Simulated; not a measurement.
# SnC3H5Cl3, CAM-B3LYP: a self-consistent calculation at fixed positions

Program: an electronic-structure code (development build), plane waves with its own PAW datasets. The system is an isolated atom, molecule or cluster in a periodic box.

## Input

Lengths are in Å, energies in eV and positions fractional. Keys for the starting density, mixing and convergence are left out.

```yaml
crystal:
  lattice:
    - [15.862327, 0.0, 0.0]
    - [0.0, 12.961657, 0.0]
    - [0.0, 0.0, 14.550387]
  atoms:
    - { symbol: Sn, position: [0.376826268, 0.420536051, 0.508810486] }
    - { symbol: C, position: [0.486773555, 0.480935426, 0.455051894] }
    - { symbol: C, position: [0.549495618, 0.526877466, 0.509955343] }
    - { symbol: C, position: [0.614415922, 0.569011731, 0.459621411] }
    - { symbol: H, position: [0.298125287, 0.364842306, 0.435728469] }
    - { symbol: Cl, position: [0.369435971, 0.41523461, 0.674994153] }
    - { symbol: Cl, position: [0.490567171, 0.48389737, 0.325005847] }
    - { symbol: H, position: [0.517803861, 0.585891913, 0.563260504] }
    - { symbol: H, position: [0.572500386, 0.462292905, 0.56080658] }
    - { symbol: H, position: [0.642732496, 0.509931597, 0.415818902] }
    - { symbol: Cl, position: [0.701874713, 0.627082249, 0.536555857] }
    - { symbol: H, position: [0.593681973, 0.635157694, 0.411447802] }
kpoints:
  mp_grid: { grid: [1, 1, 1], shift: [0, 0, 0] }
magnetization:
  spin_polarized: false
scf:
  occupations: { method: fixed }
hamiltonian:
  pseudopotentials: { kind: paw }
  xc: cam_b3lyp
basis:
  ecutwfc: 420
```

## Result

- Free energy: -10132.6822 eV per cell, -844.3902 eV per atom (its zero depends on the PAW datasets)
- Valence electrons: 52
- k-points at the start of the run: 1
- Spin: not polarised

Electrons near each atom are the smooth valence density's integral over a sphere (radii in Å: Sn 1.40, C 1.06, H 0.66, Cl 1.28). The spheres may overlap, only waves up to 11 Å⁻¹ are summed, and the values aren't ionic charges.

| Atom | Electrons |
|---|---|
| Sn 1 | 12.30 |
| C 2 | 4.05 |
| C 3 | 4.88 |
| C 4 | 4.52 |
| H 5 | 0.59 |
| Cl 6 | 6.15 |
| Cl 7 | 6.21 |
| H 8 | 0.76 |
| H 9 | 0.78 |
| H 10 | 0.88 |
| Cl 11 | 6.20 |
| H 12 | 0.80 |

Long-wave Fourier components of the smooth valence density, as its integral over the cell times exp(-iG·r), in electrons:

| h k l | d, Å | Re | Im |
|---|---|---|---|
| 1 0 0 | 15.862 | -37.4 | -3.90 |
| 0 0 1 | 14.550 | -42.0 | -0.10 |
| 0 1 0 | 12.962 | -44.2 | -3.47 |
| 1 0 1 | 10.723 | 33.1 | 3.82 |
| 1 0 -1 | 10.723 | 25.9 | -1.36 |
| 1 1 0 | 10.037 | 19.1 | 8.03 |
| 1 -1 0 | 10.037 | 46.6 | 0.08 |
| 0 1 1 | 9.678 | 37.4 | 2.50 |
| 0 1 -1 | 9.678 | 33.6 | 0.26 |
| 1 1 1 | 8.262 | -18.9 | -9.85 |
| 1 1 -1 | 8.262 | -9.26 | 1.44 |
| 1 -1 1 | 8.262 | -39.3 | 0.21 |
| 1 -1 -1 | 8.262 | -35.9 | 1.04 |
| 2 0 0 | 7.931 | 8.87 | 8.79 |

This state isn't known to be the ground state.
